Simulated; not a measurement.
# Au2O2Ni, r2SCAN +U: a self-consistent calculation at fixed positions

Program: an electronic-structure code (development build), plane waves with its own PAW datasets. The cell is a known structure type with other elements put in, then strained and with its atoms displaced. It was generated, and needn't be a real material.

## Input

Lengths are in Å, energies in eV and positions fractional. Keys for the starting density, mixing and convergence are left out.

```yaml
crystal:
  lattice:
    - [2.829017, 0.039402, 0.031613]
    - [-1.380385, 2.452009, -0.065025]
    - [-1.316039, 0.647625, 7.790691]
  atoms:
    - { symbol: Au, position: [0.208357, 0.781989, 0.643104] }
    - { symbol: Au, position: [0.780724, 0.206606, 0.355493] }
    - { symbol: O, position: [0.373388, 0.622147, 0.12483] }
    - { symbol: O, position: [0.625601, 0.376264, 0.872528] }
    - { symbol: Ni, position: [0.007632, 0.000133, 0.000175] }
kpoints:
  mp_grid: { grid: [7, 7, 3], shift: [0.0, 0.5, 0.5] }
magnetization:
  spin_polarized: true
scf:
  occupations: { method: fermi_dirac }
hamiltonian:
  pseudopotentials: { kind: paw }
  xc: r2scan
  hubbard:
    projectors: all-electron-ortho-atomic
    sites: [{ species: Ni, l: d, u_eff: 6.04 }]
basis:
  ecutwfc: 500
```

## Result

- Free energy: -33303.9130 eV per cell, -6660.7826 eV per atom (its zero depends on the PAW datasets)
- Energy extrapolated to zero smearing: -33303.8807 eV per cell
- Valence electrons: 68
- k-points at the start of the run: 74
- Spin: collinear
- Total spin moment of the cell: about 1.2 μB

Electrons near each atom are the smooth valence density's integral over a sphere (radii in Å: Au 1.40, O 0.95, Ni 1.38). The spheres may overlap, only waves up to 11 Å⁻¹ are summed, and the values aren't ionic charges. The spin moments are the program's own, from other spheres that don't overlap.

| Atom | Electrons | Spin moment, μB |
|---|---|---|
| Au 1 | 17.93 | -0.05 |
| Au 2 | 17.93 | -0.05 |
| O 3 | 5.77 | -0.14 |
| O 4 | 5.76 | -0.16 |
| Ni 5 | 18.76 | 1.47 |

Eigenvalues of the Hubbard occupation matrices (spin up; spin down):

- Ni 5 3d: 0.91 0.95 0.99 1.00 1.00; 0.17 0.18 1.00 1.00 1.00

Long-wave Fourier components of the smooth valence density, as its integral over the cell times exp(-iG·r), in electrons:

| h k l | d, Å | Re | Im |
|---|---|---|---|
| 0 0 1 | 7.817 | 3.42 | -0.05 |
| 0 0 2 | 3.908 | 8.32 | -0.09 |
| 0 0 3 | 2.606 | 25.2 | 0.06 |
| 1 0 0 | 2.471 | 11.1 | -0.45 |
| 0 1 0 | 2.466 | 11.2 | 0.13 |
| 1 0 -1 | 2.431 | -4.91 | -1.07 |
| 1 -1 -1 | 2.402 | 10.4 | -0.52 |
| 0 1 1 | 2.397 | -4.93 | -0.70 |
| 1 -1 0 | 2.393 | -4.57 | -0.53 |
| 0 1 -1 | 2.309 | 15.3 | 0.37 |
| 1 0 1 | 2.288 | 15.3 | -0.23 |
| 1 -1 -2 | 2.210 | 15.1 | -0.49 |
| 1 0 -2 | 2.196 | 30.9 | -0.20 |
| 1 -1 1 | 2.189 | 30.9 | -0.46 |

This state isn't known to be the ground state.
